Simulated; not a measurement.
# Mn2LaPb2, a composed functional: a self-consistent calculation at fixed positions

Program: an electronic-structure code (development build), plane waves with its own PAW datasets. The cell is a known structure type with other elements put in, then strained and with its atoms displaced. It was generated, and needn't be a real material.

## Input

Lengths are in Å, energies in eV and positions fractional. Keys for the starting density, mixing and convergence are left out.

```yaml
crystal:
  lattice:
    - [-0.021182, 4.525919, 0.010518]
    - [4.48096, -0.021182, 0.005574]
    - [2.222572, 2.23856, -6.017837]
  atoms:
    - { symbol: Mn, position: [0.765495, 0.309465, 0.446743], spin: 4.5 }
    - { symbol: Mn, position: [0.2656, 0.759065, 0.502083], spin: 4.5 }
    - { symbol: La, position: [0.960315, 0.050102, 0.996208] }
    - { symbol: Pb, position: [0.384107, 0.317652, 0.225017] }
    - { symbol: Pb, position: [0.658929, 0.589551, 0.753035] }
kpoints:
  mp_grid: { grid: [3, 3, 2], shift: [0, 0, 0] }
magnetization:
  spin_polarized: true
scf:
  occupations: { method: cold, width: 0.0118 }
hamiltonian:
  pseudopotentials: { kind: paw }
  xc: { preset: r2scan0, exx: 0.23 }
basis:
  ecutwfc: 500
```

## Result

The hybrid ran on the mesh above. Its free energy and density were then corrected to a 4×4×3 mesh, by adding the change that an r2SCAN run showed between the two meshes.

- Free energy: -37907.8302 eV per cell, -7581.5660 eV per atom (its zero depends on the PAW datasets)
- Valence electrons: 69
- k-points at the start of the run: 10
- Spin: collinear
- Total spin moment of the cell: about 8.6 μB

Electrons near each atom are the smooth valence density's integral over a sphere (radii in Å: Mn 1.40, La 1.40, Pb 1.40). The spheres may overlap, only waves up to 11 Å⁻¹ are summed, and the values aren't ionic charges. The spin moments are the program's own, from other spheres that don't overlap.

| Atom | Electrons | Spin moment, μB |
|---|---|---|
| Mn 1 | 14.04 | 4.31 |
| Mn 2 | 14.07 | 4.24 |
| La 3 | 8.17 | -0.10 |
| Pb 4 | 12.47 | -0.05 |
| Pb 5 | 12.38 | -0.06 |

Long-wave Fourier components of the smooth valence density, as its integral over the cell times exp(-iG·r), in electrons:

| h k l | d, Å | Re | Im |
|---|---|---|---|
| 0 0 1 | 6.026 | -15.9 | -3.90 |
| 1 0 0 | 4.243 | -6.86 | 3.34 |
| 1 0 1 | 4.230 | -6.06 | 3.04 |
| 0 1 0 | 4.203 | -10.4 | -4.89 |
| 0 1 1 | 4.197 | -9.53 | -7.50 |
| 1 -1 0 | 3.199 | -2.69 | -6.77 |
| 1 1 1 | 3.169 | -1.63 | 6.52 |
| 0 0 2 | 3.013 | 7.41 | 4.28 |
| 1 0 -1 | 3.011 | 10.7 | -0.34 |
| 1 0 2 | 2.998 | 4.45 | -0.42 |
| 0 1 -1 | 2.995 | 20.1 | -1.47 |
| 0 1 2 | 2.987 | 14.6 | 2.60 |
| 1 -1 -1 | 2.828 | 23.8 | 0.44 |
| 1 -1 1 | 2.824 | 22.2 | 6.61 |

This state isn't known to be the ground state.
